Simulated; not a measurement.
# ZrF6Cs2, a composed functional: a self-consistent calculation at fixed positions

Program: an electronic-structure code (development build), plane waves with its own PAW datasets. The cell is strained, with displaced atoms. It was generated, and needn't be a real material.

## Input

Lengths are in Å, energies in eV and positions fractional. Keys for the starting density, mixing and convergence are left out.

```yaml
crystal:
  lattice:
    - [3.119584, 5.659708, -0.154076]
    - [-3.350531, 5.793045, -0.161715]
    - [0.005971, -0.142501, 5.072404]
  atoms:
    - { symbol: Zr, position: [0.983823, 0.048493, 0.970533] }
    - { symbol: F, position: [0.238219, 0.605511, 0.199092] }
    - { symbol: F, position: [0.166167, 0.176354, 0.187697] }
    - { symbol: F, position: [0.642494, 0.200575, 0.217543] }
    - { symbol: F, position: [0.868024, 0.341331, 0.797081] }
    - { symbol: F, position: [0.305958, 0.828141, 0.81442] }
    - { symbol: F, position: [0.849939, 0.835468, 0.813995] }
    - { symbol: Cs, position: [0.349599, 0.364476, 0.671681] }
    - { symbol: Cs, position: [0.640373, 0.669357, 0.324697] }
kpoints:
  mp_grid: { grid: [3, 3, 4], shift: [0.5, 0.0, 0.0] }
magnetization:
  spin_polarized: false
scf:
  occupations: { method: fermi_dirac }
  lower_state_search: "off"
hamiltonian:
  pseudopotentials: { kind: paw }
  xc:
    exchange: { pbe: { weight: 1.0, kappa: 1.196, mu: 0.2264 } }
    correlation: { pbe: { weight: 1.0, beta: 0.0639 } }
basis:
  ecutwfc: 420
```

## Result

- Free energy: -20439.8827 eV per cell, -2271.0981 eV per atom (its zero depends on the PAW datasets)
- Energy extrapolated to zero smearing: -20439.8827 eV per cell
- Valence electrons: 72
- k-points at the start of the run: 19
- Spin: not polarised

Electrons near each atom are the smooth valence density's integral over a sphere (radii in Å: Zr 1.40, F 0.96, Cs 1.40). The spheres may overlap, only waves up to 11 Å⁻¹ are summed, and the values aren't ionic charges.

| Atom | Electrons |
|---|---|
| Zr 1 | 10.13 |
| F 2 | 6.66 |
| F 3 | 6.70 |
| F 4 | 6.66 |
| F 5 | 6.73 |
| F 6 | 6.72 |
| F 7 | 6.68 |
| Cs 8 | 6.72 |
| Cs 9 | 6.71 |

Long-wave Fourier components of the smooth valence density, as its integral over the cell times exp(-iG·r), in electrons:

| h k l | d, Å | Re | Im |
|---|---|---|---|
| 0 1 0 | 5.729 | 3.97 | -4.08 |
| 1 1 0 | 5.716 | 12.4 | -1.06 |
| 1 0 0 | 5.533 | 7.01 | -2.61 |
| 0 0 1 | 5.066 | 16.1 | 0.95 |
| 1 1 -1 | 3.901 | 7.44 | -3.62 |
| 0 1 -1 | 3.850 | 15.7 | -5.02 |
| 1 0 -1 | 3.787 | 15.4 | -8.45 |
| 0 1 1 | 3.743 | 4.91 | 1.59 |
| 1 1 1 | 3.691 | 12.2 | -0.85 |
| 1 0 1 | 3.688 | 7.90 | 6.06 |
| 1 2 0 | 3.343 | 1.02 | -3.20 |
| 1 -1 0 | 3.233 | 3.39 | 5.66 |
| 2 1 0 | 3.226 | 0.35 | -7.51 |
| 0 2 0 | 2.865 | -11.4 | -1.39 |

This state isn't known to be the ground state.
